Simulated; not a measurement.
# Pb2Bi3Cl2O4, a composed functional: a self-consistent calculation at fixed positions

Program: an electronic-structure code (development build), plane waves with its own PAW datasets. The cell is a crystal's, with a point defect. It was generated, and needn't be a real material.

## Input

Lengths are in Å, energies in eV and positions fractional. Keys for the starting density, mixing and convergence are left out.

```yaml
crystal:
  lattice:
    - [-5.871395, -0.007059, -0.02311]
    - [-0.006994, -5.893075, -0.013271]
    - [2.961212, 0.018318, 6.581167]
  atoms:
    - { symbol: Pb, position: [0.376557, 0.760033, 0.745311] }
    - { symbol: Pb, position: [0.610159, 0.261115, 0.209483] }
    - { symbol: Bi, position: [0.075743, 0.751189, 0.187252] }
    - { symbol: Bi, position: [0.910836, 0.257754, 0.783346] }
    - { symbol: Cl, position: [0.717927, 0.736963, 0.480601] }
    - { symbol: Cl, position: [0.284278, 0.234399, 0.501261] }
    - { symbol: O, position: [0.705733, 0.012882, 0.973637] }
    - { symbol: O, position: [0.263788, 0.520974, 0.00521] }
    - { symbol: O, position: [0.199904, 0.972672, 0.98572] }
    - { symbol: O, position: [0.727738, 0.509919, 0.026091] }
    - { symbol: Bi, position: [0.651483, 0.727003, 0.17106] }
kpoints:
  mp_grid: { grid: [4, 3, 3], shift: [0.0, 0.0, 0.5] }
magnetization:
  spin_polarized: false
scf:
  occupations: { method: fermi_dirac }
  lower_state_search: "off"
hamiltonian:
  pseudopotentials: { kind: paw }
  xc: { exchange: r2scan, correlation: pbe }
total_charge: -1
basis:
  ecutwfc: 500
```

## Result

- Free energy: -65486.3980 eV per cell, -5953.3089 eV per atom (its zero depends on the PAW datasets)
- Energy extrapolated to zero smearing: -65486.3223 eV per cell
- Valence electrons: 112
- k-points at the start of the run: 19
- Spin: not polarised

Electrons near each atom are the smooth valence density's integral over a sphere (radii in Å: Pb 1.40, Bi 1.40, Cl 1.28, O 0.95). The spheres may overlap, only waves up to 11 Å⁻¹ are summed, and the values aren't ionic charges.

| Atom | Electrons |
|---|---|
| Pb 1 | 11.87 |
| Pb 2 | 12.00 |
| Bi 3 | 12.95 |
| Bi 4 | 12.60 |
| Cl 5 | 6.60 |
| Cl 6 | 6.22 |
| O 7 | 5.63 |
| O 8 | 5.60 |
| O 9 | 5.57 |
| O 10 | 5.92 |
| Bi 11 | 14.07 |

Long-wave Fourier components of the smooth valence density, as its integral over the cell times exp(-iG·r), in electrons:

| h k l | d, Å | Re | Im |
|---|---|---|---|
| 0 0 1 | 6.569 | 26.8 | -10.5 |
| 0 1 0 | 5.893 | -2.20 | 13.7 |
| 1 0 -1 | 5.376 | -10.7 | -0.93 |
| 1 0 0 | 5.345 | -6.21 | 9.73 |
| 0 1 -1 | 4.396 | -11.9 | 1.29 |
| 0 1 1 | 4.377 | 9.65 | 10.2 |
| 1 1 -1 | 3.980 | -10.2 | -5.89 |
| 1 -1 -1 | 3.964 | 17.3 | 11.0 |
| 1 1 0 | 3.960 | 8.59 | -7.38 |
| 1 -1 0 | 3.958 | -4.89 | 1.52 |
| 1 0 -2 | 3.524 | -3.61 | -10.3 |
| 1 0 1 | 3.497 | 11.5 | 9.66 |
| 0 0 2 | 3.285 | -7.54 | -12.7 |
| 1 1 -2 | 3.031 | -20.5 | 4.79 |

This state isn't known to be the ground state.
